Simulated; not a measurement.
# AgP, PBE: a self-consistent calculation at fixed positions

Program: an electronic-structure code (development build), plane waves with its own PAW datasets. The cell is a known structure type with other elements put in, then strained and with its atoms displaced. It was generated, and needn't be a real material.

## Input

Lengths are in Å, energies in eV and positions fractional. Keys for the starting density, mixing and convergence are left out.

```yaml
crystal:
  lattice:
    - [3.293163, -0.019045, 0.006876]
    - [-0.019045, 3.391317, 0.039509]
    - [0.006876, 0.039509, 3.200742]
  atoms:
    - { symbol: Ag, position: [0.956205, 0.053069, 0.002372] }
    - { symbol: P, position: [0.545096, 0.551172, 0.470179] }
kpoints:
  mp_grid: { grid: [6, 5, 6], shift: [0.5, 0.0, 0.0] }
magnetization:
  spin_polarized: false
scf:
  occupations: { method: fermi_dirac }
  lower_state_search: "off"
hamiltonian:
  pseudopotentials: { kind: paw }
  xc: pbe
basis:
  ecutwfc: 420
```

## Result

- Free energy: -8345.2251 eV per cell, -4172.6125 eV per atom (its zero depends on the PAW datasets)
- Energy extrapolated to zero smearing: -8345.2048 eV per cell
- Valence electrons: 24
- k-points at the start of the run: 90
- Spin: not polarised

Electrons near each atom are the smooth valence density's integral over a sphere (radii in Å: Ag 1.40, P 1.39). The spheres may overlap, only waves up to 11 Å⁻¹ are summed, and the values aren't ionic charges.

| Atom | Electrons |
|---|---|
| Ag 1 | 18.01 |
| P 2 | 4.18 |

Long-wave Fourier components of the smooth valence density, as its integral over the cell times exp(-iG·r), in electrons:

| h k l | d, Å | Re | Im |
|---|---|---|---|
| 0 1 0 | 3.390 | 10.8 | -3.78 |
| 1 0 0 | 3.293 | 10.9 | 4.24 |
| 0 0 1 | 3.200 | 11.2 | -0.57 |
| 1 -1 0 | 2.376 | 9.24 | 5.93 |
| 0 1 1 | 2.356 | 10.3 | -3.59 |
| 1 1 0 | 2.349 | 10.8 | -1.00 |
| 1 0 1 | 2.300 | 10.3 | 2.50 |
| 0 1 -1 | 2.300 | 10.0 | -3.43 |
| 1 0 -1 | 2.290 | 10.1 | 2.55 |
| 1 -1 -1 | 1.920 | 6.22 | 4.63 |
| 1 1 1 | 1.912 | 7.65 | -0.50 |
| 1 -1 1 | 1.895 | 6.26 | 4.29 |
| 1 1 -1 | 1.876 | 7.52 | -0.25 |
| 0 2 0 | 1.695 | 5.04 | -3.97 |

This state isn't known to be the ground state.
